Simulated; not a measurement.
# O6CdV2, r2SCAN +U: a self-consistent calculation at fixed positions

Program: an electronic-structure code (development build), plane waves with its own PAW datasets. The cell is a crystal's, with a point defect. It was generated, and needn't be a real material.

## Input

Lengths are in Å, energies in eV and positions fractional. Keys for the starting density, mixing and convergence are left out.

```yaml
crystal:
  lattice:
    - [-0.010735, 3.618231, 0.003916]
    - [4.733944, -1.823194, 0.003088]
    - [2.635195, -0.014969, -6.532427]
  atoms:
    - { symbol: O, position: [0.296907, 0.602674, 0.562371] }
    - { symbol: O, position: [0.694055, 0.378142, 0.44057] }
    - { symbol: Cd, position: [0.011165, 0.996594, 0.005917] }
    - { symbol: V, position: [0.179417, 0.367141, 0.3674] }
    - { symbol: V, position: [0.811208, 0.623071, 0.641023] }
    - { symbol: O, position: [0.332886, 0.663823, 0.119171] }
    - { symbol: O, position: [0.671848, 0.337697, 0.871961] }
    - { symbol: O, position: [0.021179, 0.056065, 0.300269] }
    - { symbol: O, position: [0.97125, 0.93736, 0.701496] }
kpoints:
  mp_grid: { grid: [5, 4, 3], shift: [0.5, 0.0, 0.0] }
magnetization:
  spin_polarized: true
scf:
  occupations: { method: fermi_dirac }
hamiltonian:
  pseudopotentials: { kind: paw }
  xc: r2scan
  hubbard: { projectors: atomic, sites: [{ species: V, l: d, u_eff: 3.38 }] }
basis:
  ecutwfc: 500
```

## Result

- Free energy: -17510.3268 eV per cell, -1945.5919 eV per atom (its zero depends on the PAW datasets)
- Energy extrapolated to zero smearing: -17510.3268 eV per cell
- Valence electrons: 82
- k-points at the start of the run: 31
- Spin: collinear, with every site's spin moment under 0.01 μB

Electrons near each atom are the smooth valence density's integral over a sphere (radii in Å: O 0.95, Cd 1.40, V 1.40). The spheres may overlap, only waves up to 11 Å⁻¹ are summed, and the values aren't ionic charges.

| Atom | Electrons |
|---|---|
| O 1 | 5.77 |
| O 2 | 5.77 |
| Cd 3 | 18.58 |
| V 4 | 13.72 |
| V 5 | 14.00 |
| O 6 | 5.64 |
| O 7 | 5.71 |
| O 8 | 5.71 |
| O 9 | 5.71 |

Long-wave Fourier components of the smooth valence density, as the integral over the cell of the density times exp(-iG·r), in electrons:

| h k l | d, Å | Re | Im |
|---|---|---|---|
| 0 0 1 | 6.535 | -2.76 | 0.06 |
| 0 1 1 | 4.502 | 15.0 | -0.05 |
| 0 1 0 | 4.387 | -1.36 | -0.30 |
| 1 -1 0 | 3.350 | 21.8 | -1.12 |
| 1 0 0 | 3.339 | 22.9 | -0.59 |
| 0 1 2 | 3.269 | 29.9 | -0.71 |
| 0 0 2 | 3.268 | 10.8 | -0.97 |
| 1 -1 -1 | 3.174 | -9.15 | -1.01 |
| 1 0 1 | 3.158 | -9.22 | -1.61 |
| 0 1 -1 | 3.140 | 30.7 | 2.70 |
| 1 -1 1 | 2.821 | 21.3 | -1.80 |
| 1 0 -1 | 2.818 | 20.1 | -0.22 |
| 1 -1 -2 | 2.529 | 4.68 | 0.92 |
| 1 0 2 | 2.518 | 4.21 | -2.42 |

This state isn't known to be the ground state.
